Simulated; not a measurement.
# ZnSe, PBE: a self-consistent calculation at fixed positions

Program: an electronic-structure code (development build), plane waves with its own PAW datasets. The cell is strained, with displaced atoms. It was generated, and needn't be a real material.

## Input

Lengths are in Å, energies in eV and positions fractional. Keys for the starting density, mixing and convergence are left out.

```yaml
crystal:
  lattice:
    - [-0.010123, 2.832001, 2.863811]
    - [2.922233, -0.003868, 2.857557]
    - [2.926931, 2.830444, -0.008566]
  atoms:
    - { symbol: Zn, position: [0.252491, 0.260591, 0.239137] }
    - { symbol: Se, position: [0.999301, 0.004924, 0.995427] }
kpoints:
  mp_grid: { grid: [5, 5, 5], shift: [0.5, 0.0, 0.0] }
magnetization:
  spin_polarized: false
scf:
  occupations: { method: fermi_dirac }
  lower_state_search: "off"
hamiltonian:
  pseudopotentials: { kind: paw }
  xc: pbe
basis:
  ecutwfc: 420
```

## Result

- Free energy: -8789.5313 eV per cell, -4394.7657 eV per atom (its zero depends on the PAW datasets)
- Energy extrapolated to zero smearing: -8789.5313 eV per cell
- Valence electrons: 28
- k-points at the start of the run: 63
- Spin: not polarised

Electrons near each atom are the smooth valence density's integral over a sphere (radii in Å: Zn 1.40, Se 1.40). The spheres may overlap, only waves up to 11 Å⁻¹ are summed, and the values aren't ionic charges.

| Atom | Electrons |
|---|---|
| Zn 1 | 11.24 |
| Se 2 | 15.10 |

Long-wave Fourier components of the smooth valence density, as its integral over the cell times exp(-iG·r), in electrons:

| h k l | d, Å | Re | Im |
|---|---|---|---|
| 1 0 0 | 3.327 | 11.5 | -8.80 |
| 0 0 1 | 3.324 | 12.2 | -8.49 |
| 0 1 0 | 3.317 | 11.0 | -9.18 |
| 1 1 1 | 3.311 | 11.7 | 8.86 |
| 0 1 1 | 2.930 | 2.43 | -0.04 |
| 1 1 0 | 2.865 | 2.39 | 0.40 |
| 1 0 1 | 2.833 | 2.33 | -0.08 |
| 1 0 -1 | 2.054 | 14.5 | -0.74 |
| 1 2 1 | 2.043 | 14.4 | -0.75 |
| 1 -1 0 | 2.038 | 14.4 | 0.61 |
| 1 1 2 | 2.035 | 14.4 | 0.60 |
| 0 1 -1 | 2.015 | 14.2 | -1.34 |
| 2 1 1 | 2.014 | 14.3 | -0.14 |
| 1 -1 -1 | 1.761 | 6.85 | 5.74 |

This state isn't known to be the ground state.
